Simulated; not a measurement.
# Sc4Y2, a composed functional: a self-consistent calculation at fixed positions

Program: an electronic-structure code (development build), plane waves with its own PAW datasets. The cell is a known structure type with other elements put in, at an estimated volume. It was generated, and needn't be a real material.

## Input

Lengths are in Å, energies in eV and positions fractional. Keys for the starting density, mixing and convergence are left out.

```yaml
crystal:
  lattice:
    - [4.150275, 0.0, 0.0]
    - [0.0, 4.150275, 0.0]
    - [0.0, 0.0, 7.701317]
  atoms:
    - { symbol: Sc, position: [0.75, 0.25, 0.0] }
    - { symbol: Sc, position: [0.25, 0.75, 0.0] }
    - { symbol: Sc, position: [0.25, 0.25, 0.3452] }
    - { symbol: Sc, position: [0.75, 0.75, 0.6548] }
    - { symbol: "Y", position: [0.25, 0.25, 0.71946] }
    - { symbol: "Y", position: [0.75, 0.75, 0.28054] }
kpoints:
  mp_grid: { grid: [3, 3, 2], shift: [0, 0, 0] }
magnetization:
  spin_polarized: false
scf:
  occupations: { method: cold, width: 0.0285 }
hamiltonian:
  pseudopotentials: { kind: paw }
  xc: { preset: r2scan0, exx: 0.307 }
basis:
  ecutwfc: 500
```

## Result

The hybrid ran on the mesh above. Its free energy and density were then corrected to a 4×4×3 mesh, by adding the change that an r2SCAN run showed between the two meshes.

- Free energy: -16272.4268 eV per cell, -2712.0711 eV per atom (its zero depends on the PAW datasets)
- Valence electrons: 66
- k-points at the start of the run: 6
- Spin: not polarised

Electrons near each atom are the smooth valence density's integral over a sphere (radii in Å: Sc 1.40, Y 1.40). The spheres may overlap, only waves up to 11 Å⁻¹ are summed, and the values aren't ionic charges.

| Atom | Electrons |
|---|---|
| Sc 1 | 9.70 |
| Sc 2 | 9.70 |
| Sc 3 | 9.53 |
| Sc 4 | 9.53 |
| Y 5 | 9.20 |
| Y 6 | 9.20 |

Long-wave Fourier components of the smooth valence density, as its integral over the cell times exp(-iG·r), in electrons:

| h k l | d, Å | Re | Im |
|---|---|---|---|
| 0 0 1 | 7.701 | 5.10 | 0.00 |
| 0 0 2 | 3.851 | -2.97 | 0.00 |
| 0 1 1 | 3.654 | 0.57 | 0.00 |
| 0 1 -1 | 3.654 | -0.57 | 0.00 |
| 1 0 1 | 3.654 | 0.57 | 0.00 |
| 1 0 -1 | 3.654 | -0.57 | 0.00 |
| 1 1 0 | 2.935 | -9.96 | 0.00 |
| 1 -1 0 | 2.935 | 9.96 | 0.00 |
| 0 1 2 | 2.823 | 7.29 | 0.00 |
| 0 1 -2 | 2.823 | -7.29 | 0.00 |
| 1 0 2 | 2.823 | 7.29 | 0.00 |
| 1 0 -2 | 2.823 | -7.29 | 0.00 |
| 1 1 1 | 2.742 | 19.5 | 0.00 |
| 1 1 -1 | 2.742 | 19.5 | 0.00 |

This state isn't known to be the ground state.
